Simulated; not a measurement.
# F6Ni2, PBE with spin-orbit coupling: a self-consistent calculation at fixed positions

Program: an electronic-structure code (development build), plane waves with its own PAW datasets. The cell is a known structure type with other elements put in, at an estimated volume. It was generated, and needn't be a real material.

## Input

Lengths are in Å, energies in eV and positions fractional. Keys for the starting density, mixing and convergence are left out.

```yaml
crystal:
  lattice:
    - [2.219699, -1.587979, -4.014549]
    - [0.0, 2.72923, -4.014549]
    - [3.088536, 1.587979, 4.014549]
  atoms:
    - { symbol: F, position: [0.917, 0.583, 0.75] }
    - { symbol: F, position: [0.25, 0.917, 0.75] }
    - { symbol: F, position: [0.583, 0.25, 0.75] }
    - { symbol: F, position: [0.083, 0.417, 0.25] }
    - { symbol: F, position: [0.75, 0.083, 0.25] }
    - { symbol: F, position: [0.417, 0.75, 0.25] }
    - { symbol: Ni, position: [0.0, 0.0, 0.0], spin: 2, spin_axis: [0.45725, -0.32712, -0.82699] }
    - { symbol: Ni, position: [0.5, 0.5, 0.5], spin: 2, spin_axis: [0.45725, -0.32712, -0.82699] }
kpoints:
  mp_grid: { grid: [5, 5, 4], shift: [0.5, 0.5, 0.0] }
magnetization:
  noncollinear: true
  spin_orbit: true
scf:
  occupations: { method: methfessel_paxton, width: 0.0319 }
hamiltonian:
  pseudopotentials: { kind: paw_fr }
  xc: pbe
basis:
  ecutwfc: 420
```

## Result

- Free energy: -16525.7131 eV per cell, -2065.7141 eV per atom (its zero depends on the PAW datasets)
- Energy extrapolated to zero smearing: -16525.7131 eV per cell
- Valence electrons: 78
- k-points at the start of the run: 51
- Spin: spinor wavefunctions
- Total spin moment of the cell: about (1.0, -1.7, -0.3) μB

Electrons near each atom are the smooth valence density's integral over a sphere (radii in Å: F 0.96, Ni 1.38). The spheres may overlap, only waves up to 11 Å⁻¹ are summed, and the values aren't ionic charges. The spin moments are the program's own, under a smooth weight round each atom that overlaps its neighbours', so an atom can show some of a neighbour's spin and they needn't add up to the total.

| Atom | Electrons | Spin moment (x, y, z), μB |
|---|---|---|
| F 1 | 6.63 | 0.05, -0.09, -0.02 |
| F 2 | 6.63 | 0.06, -0.10, -0.02 |
| F 3 | 6.63 | 0.06, -0.10, -0.02 |
| F 4 | 6.63 | 0.05, -0.09, -0.02 |
| F 5 | 6.63 | 0.06, -0.10, -0.02 |
| F 6 | 6.63 | 0.06, -0.10, -0.02 |
| Ni 7 | 17.74 | 0.48, -0.60, -0.45 |
| Ni 8 | 17.74 | 0.33, -0.80, 0.19 |

Long-wave Fourier components of the smooth valence density, as its integral over the cell times exp(-iG·r), in electrons:

| h k l | d, Å | Re | Im |
|---|---|---|---|
| 1 0 -1 | 3.570 | 28.4 | 0.00 |
| 0 1 -1 | 3.570 | 28.4 | 0.00 |
| 1 1 0 | 3.570 | 28.4 | 0.00 |
| 1 0 1 | 2.635 | 24.9 | 0.00 |
| 0 1 1 | 2.635 | 24.9 | 0.00 |
| 1 1 -2 | 2.635 | 24.9 | 0.00 |
| 1 -1 0 | 2.427 | 9.71 | 0.00 |
| 2 1 -1 | 2.427 | 9.72 | 0.00 |
| 1 2 -1 | 2.427 | 9.72 | 0.00 |
| 0 0 2 | 2.254 | -3.82 | 0.00 |
| 1 -1 -1 | 2.137 | -22.0 | 0.00 |
| 1 -1 1 | 2.137 | 22.0 | 0.00 |
| 2 1 0 | 2.137 | -22.0 | 0.00 |
| 2 1 -2 | 2.137 | 22.0 | 0.00 |

This state isn't known to be the ground state.
